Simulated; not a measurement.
# Sc2La2Si2, r2SCAN: a self-consistent calculation at fixed positions

Program: an electronic-structure code (development build), plane waves with its own PAW datasets. The cell is a known structure type with other elements put in, at an estimated volume. It was generated, and needn't be a real material.

## Input

Lengths are in Å, energies in eV and positions fractional. Keys for the starting density, mixing and convergence are left out.

```yaml
crystal:
  lattice:
    - [0.0, 4.305755, 0.0]
    - [4.305755, 0.0, 0.0]
    - [2.152877, 2.152877, -7.909756]
  atoms:
    - { symbol: Sc, position: [0.5, 0.0, 0.0] }
    - { symbol: Sc, position: [0.0, 0.5, 0.0] }
    - { symbol: La, position: [0.326, 0.326, 0.348] }
    - { symbol: La, position: [0.674, 0.674, 0.652] }
    - { symbol: Si, position: [0.124, 0.124, 0.752] }
    - { symbol: Si, position: [0.876, 0.876, 0.248] }
kpoints:
  mp_grid: { grid: [4, 4, 3], shift: [0.5, 0.5, 0.5] }
magnetization:
  spin_polarized: false
scf:
  occupations: { method: gaussian, width: 0.0718 }
  lower_state_search: "off"
hamiltonian:
  pseudopotentials: { kind: paw }
  xc: r2scan
basis:
  ecutwfc: 500
```

## Result

- Free energy: -18092.6418 eV per cell, -3015.4403 eV per atom (its zero depends on the PAW datasets)
- Energy extrapolated to zero smearing: -18092.6299 eV per cell
- Valence electrons: 52
- k-points at the start of the run: 16
- Spin: not polarised

Electrons near each atom are the smooth valence density's integral over a sphere (radii in Å: Sc 1.40, La 1.40, Si 1.40). The spheres may overlap, only waves up to 11 Å⁻¹ are summed, and the values aren't ionic charges.

| Atom | Electrons |
|---|---|
| Sc 1 | 9.53 |
| Sc 2 | 9.53 |
| La 3 | 8.23 |
| La 4 | 8.23 |
| Si 5 | 3.37 |
| Si 6 | 3.37 |

Long-wave Fourier components of the smooth valence density, as its integral over the cell times exp(-iG·r), in electrons:

| h k l | d, Å | Re | Im |
|---|---|---|---|
| 0 0 1 | 7.910 | 9.32 | 0.00 |
| 0 1 0 | 4.155 | -2.65 | 0.00 |
| 0 1 1 | 4.155 | -2.65 | 0.00 |
| 1 0 0 | 4.155 | -2.65 | 0.00 |
| 1 0 1 | 4.155 | -2.65 | 0.00 |
| 0 0 2 | 3.955 | 7.28 | 0.00 |
| 0 1 2 | 3.335 | 7.14 | 0.00 |
| 0 1 -1 | 3.335 | 7.14 | 0.00 |
| 1 0 2 | 3.335 | 7.14 | 0.00 |
| 1 0 -1 | 3.335 | 7.14 | 0.00 |
| 1 1 1 | 3.045 | -2.12 | 0.00 |
| 1 -1 0 | 3.045 | -2.11 | 0.00 |
| 1 1 0 | 2.841 | -16.0 | 0.00 |
| 1 -1 1 | 2.841 | -16.0 | 0.00 |

This state isn't known to be the ground state.
